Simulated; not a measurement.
# Sc4Ge6Li4, PBE: a self-consistent calculation at fixed positions

Program: an electronic-structure code (development build), plane waves with its own PAW datasets. The cell is a known structure type with other elements put in, at an estimated volume. It was generated, and needn't be a real material.

## Input

Lengths are in Å, energies in eV and positions fractional. Keys for the starting density, mixing and convergence are left out.

```yaml
crystal:
  lattice:
    - [4.154347, 0.0, 0.0]
    - [2.077174, -8.74332, 0.0]
    - [0.0, 0.0, -6.448694]
  atoms:
    - { symbol: Sc, position: [0.44828, 0.10344, 0.75] }
    - { symbol: Sc, position: [0.55172, 0.89656, 0.25] }
    - { symbol: Sc, position: [0.65887, 0.68226, 0.75] }
    - { symbol: Sc, position: [0.34113, 0.31774, 0.25] }
    - { symbol: Ge, position: [0.06096, 0.87808, 0.9311] }
    - { symbol: Ge, position: [0.93904, 0.12192, 0.4311] }
    - { symbol: Ge, position: [0.93904, 0.12192, 0.0689] }
    - { symbol: Ge, position: [0.06096, 0.87808, 0.5689] }
    - { symbol: Ge, position: [0.28014, 0.43972, 0.75] }
    - { symbol: Ge, position: [0.71986, 0.56028, 0.25] }
    - { symbol: Li, position: [0.19, 0.62, 0.4386] }
    - { symbol: Li, position: [0.81, 0.38, 0.9386] }
    - { symbol: Li, position: [0.81, 0.38, 0.5614] }
    - { symbol: Li, position: [0.19, 0.62, 0.0614] }
kpoints:
  mp_grid: { grid: [5, 2, 3], shift: [0.5, 0.0, 0.5] }
magnetization:
  spin_polarized: false
scf:
  occupations: { method: fermi_dirac }
  lower_state_search: "off"
hamiltonian:
  pseudopotentials: { kind: paw }
  xc: pbe
basis:
  ecutwfc: 420
```

## Result

- Free energy: -35139.1928 eV per cell, -2509.9423 eV per atom (its zero depends on the PAW datasets)
- Energy extrapolated to zero smearing: -35139.1281 eV per cell
- Valence electrons: 140
- k-points at the start of the run: 12
- Spin: not polarised

Electrons near each atom are the smooth valence density's integral over a sphere (radii in Å: Sc 1.40, Ge 1.40, Li 1.40). The spheres may overlap, only waves up to 11 Å⁻¹ are summed, and the values aren't ionic charges.

| Atom | Electrons |
|---|---|
| Sc 1 | 9.48 |
| Sc 2 | 9.48 |
| Sc 3 | 9.50 |
| Sc 4 | 9.50 |
| Ge 5 | 13.28 |
| Ge 6 | 13.28 |
| Ge 7 | 13.28 |
| Ge 8 | 13.28 |
| Ge 9 | 13.01 |
| Ge 10 | 13.01 |
| Li 11 | 3.26 |
| Li 12 | 3.26 |
| Li 13 | 3.26 |
| Li 14 | 3.26 |

Long-wave Fourier components of the smooth valence density, as its integral over the cell times exp(-iG·r), in electrons:

| h k l | d, Å | Re | Im |
|---|---|---|---|
| 0 1 0 | 8.743 | 13.1 | 0.00 |
| 0 1 1 | 5.190 | -7.91 | 0.00 |
| 0 1 -1 | 5.190 | 7.91 | 0.00 |
| 0 2 0 | 4.372 | 12.8 | 0.00 |
| 1 0 0 | 4.042 | 17.3 | 0.00 |
| 1 1 0 | 4.042 | 17.3 | 0.00 |
| 0 2 1 | 3.619 | -11.0 | 0.00 |
| 0 2 -1 | 3.619 | 11.0 | 0.00 |
| 1 0 1 | 3.425 | 16.9 | 0.00 |
| 1 0 -1 | 3.425 | -16.9 | 0.00 |
| 1 1 1 | 3.425 | -16.9 | 0.00 |
| 1 1 -1 | 3.425 | 16.9 | 0.00 |
| 1 -1 0 | 3.383 | 26.5 | 0.00 |
| 1 2 0 | 3.383 | 26.6 | 0.00 |

This state isn't known to be the ground state.
